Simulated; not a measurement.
# Yb2Co4, PBE: a self-consistent calculation at fixed positions

Program: an electronic-structure code (development build), plane waves with its own PAW datasets. The cell is a known structure type with other elements put in, then strained and with its atoms displaced. It was generated, and needn't be a real material.

## Input

Lengths are in Å, energies in eV and positions fractional. Keys for the starting density, mixing and convergence are left out.

```yaml
crystal:
  lattice:
    - [-0.089153, 3.414994, 3.48025]
    - [3.296858, 0.001706, 3.389391]
    - [3.384521, 3.411797, -0.085957]
  atoms:
    - { symbol: Yb, position: [0.988638, 0.99132, 0.00741] }
    - { symbol: Yb, position: [0.24317, 0.208719, 0.272849] }
    - { symbol: Co, position: [0.619175, 0.561858, 0.670902] }
    - { symbol: Co, position: [0.028225, 0.668691, 0.65873] }
    - { symbol: Co, position: [0.529686, 0.672411, 0.124793] }
    - { symbol: Co, position: [0.667311, 0.142381, 0.622082] }
kpoints:
  mp_grid: { grid: [5, 5, 5], shift: [0.5, 0.0, 0.5] }
magnetization:
  spin_polarized: false
scf:
  occupations: { method: fermi_dirac }
  lower_state_search: "off"
hamiltonian:
  pseudopotentials: { kind: paw }
  xc: pbe
basis:
  ecutwfc: 420
```

## Result

- Free energy: -48092.5169 eV per cell, -8015.4195 eV per atom (its zero depends on the PAW datasets)
- Energy extrapolated to zero smearing: -48092.2916 eV per cell
- Valence electrons: 116
- k-points at the start of the run: 63
- Spin: not polarised

Electrons near each atom are the smooth valence density's integral over a sphere (radii in Å: Yb 1.40, Co 1.39). The spheres may overlap, only waves up to 11 Å⁻¹ are summed, and the values aren't ionic charges.

| Atom | Electrons |
|---|---|
| Yb 1 | 22.58 |
| Yb 2 | 22.48 |
| Co 3 | 17.45 |
| Co 4 | 17.35 |
| Co 5 | 17.17 |
| Co 6 | 17.68 |

Long-wave Fourier components of the smooth valence density, as the integral over the cell of the density times exp(-iG·r), in electrons:

| h k l | d, Å | Re | Im |
|---|---|---|---|
| 1 0 0 | 4.024 | 2.31 | 4.56 |
| 0 0 1 | 4.019 | 1.62 | 4.60 |
| 1 1 1 | 3.887 | -3.92 | 1.86 |
| 0 1 0 | 3.885 | 5.83 | 2.03 |
| 1 1 0 | 3.474 | 10.9 | -2.91 |
| 1 0 1 | 3.413 | -19.4 | -0.33 |
| 0 1 1 | 3.382 | 0.45 | -0.89 |
| 1 0 -1 | 2.488 | 33.0 | -9.84 |
| 2 1 1 | 2.436 | 24.6 | -2.23 |
| 0 1 -1 | 2.433 | 25.2 | 18.0 |
| 1 -1 0 | 2.403 | 27.0 | -4.88 |
| 1 1 2 | 2.402 | 27.9 | -5.72 |
| 1 2 1 | 2.363 | 28.9 | 5.11 |
| 2 1 0 | 2.118 | -1.43 | 42.2 |

This state isn't known to be the ground state. Spin polarisation was switched off, and a magnetic state may lie much lower.
